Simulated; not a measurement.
# Ni2Cs2Br6, revPBE: a self-consistent calculation at fixed positions

Program: an electronic-structure code (development build), plane waves with its own PAW datasets. The cell is a known structure type with other elements put in, then strained and with its atoms displaced. It was generated, and needn't be a real material.

## Input

Lengths are in Å, energies in eV and positions fractional. Keys for the starting density, mixing and convergence are left out.

```yaml
crystal:
  lattice:
    - [3.841605, 6.507266, -0.175233]
    - [-3.70735, 6.429754, -0.128293]
    - [-0.040094, -0.149683, 6.294991]
  atoms:
    - { symbol: Ni, position: [0.996363, 0.024279, 0.009861] }
    - { symbol: Ni, position: [0.987439, 0.000734, 0.501543] }
    - { symbol: Cs, position: [0.340379, 0.316478, 0.73953] }
    - { symbol: Cs, position: [0.664521, 0.665304, 0.244911] }
    - { symbol: Br, position: [0.178973, 0.673448, 0.264402] }
    - { symbol: Br, position: [0.311405, 0.842174, 0.7535] }
    - { symbol: Br, position: [0.143314, 0.154655, 0.259068] }
    - { symbol: Br, position: [0.862969, 0.294038, 0.763424] }
    - { symbol: Br, position: [0.690057, 0.130704, 0.24358] }
    - { symbol: Br, position: [0.844865, 0.833763, 0.748102] }
kpoints:
  mp_grid: { grid: [3, 3, 3], shift: [0.0, 0.5, 0.0] }
magnetization:
  spin_polarized: false
scf:
  occupations: { method: fermi_dirac }
  lower_state_search: "off"
hamiltonian:
  pseudopotentials: { kind: paw }
  xc: revpbe
basis:
  ecutwfc: 420
```

## Result

- Free energy: -39776.1557 eV per cell, -3977.6156 eV per atom (its zero depends on the PAW datasets)
- Energy extrapolated to zero smearing: -39775.9415 eV per cell
- Valence electrons: 96
- k-points at the start of the run: 14
- Spin: not polarised

Electrons near each atom are the smooth valence density's integral over a sphere (radii in Å: Ni 1.38, Cs 1.40, Br 1.40). The spheres may overlap, only waves up to 11 Å⁻¹ are summed, and the values aren't ionic charges.

| Atom | Electrons |
|---|---|
| Ni 1 | 17.42 |
| Ni 2 | 17.31 |
| Cs 3 | 6.70 |
| Cs 4 | 6.70 |
| Br 5 | 6.07 |
| Br 6 | 6.09 |
| Br 7 | 6.15 |
| Br 8 | 6.15 |
| Br 9 | 6.11 |
| Br 10 | 6.08 |

Long-wave Fourier components of the smooth valence density, as the integral over the cell of the density times exp(-iG·r), in electrons:

| h k l | d, Å | Re | Im |
|---|---|---|---|
| 1 0 0 | 6.575 | 35.2 | 1.21 |
| 1 1 0 | 6.462 | 34.5 | -1.21 |
| 0 1 0 | 6.461 | 36.1 | -2.48 |
| 0 0 1 | 6.289 | -0.34 | -0.85 |
| 1 0 -1 | 4.625 | -2.51 | 0.77 |
| 1 1 -1 | 4.617 | 2.31 | -2.60 |
| 0 1 -1 | 4.537 | -2.56 | -2.26 |
| 0 1 1 | 4.477 | 2.41 | -2.72 |
| 1 0 1 | 4.469 | 2.18 | 0.24 |
| 1 1 1 | 4.405 | -1.78 | -5.40 |
| 2 1 0 | 3.774 | 30.1 | -1.84 |
| 1 -1 0 | 3.774 | 30.5 | 5.77 |
| 1 2 0 | 3.709 | 29.5 | -2.43 |
| 2 1 -1 | 3.306 | 0.98 | -2.74 |

This state isn't known to be the ground state. Spin polarisation was switched off, and a magnetic state may lie much lower.
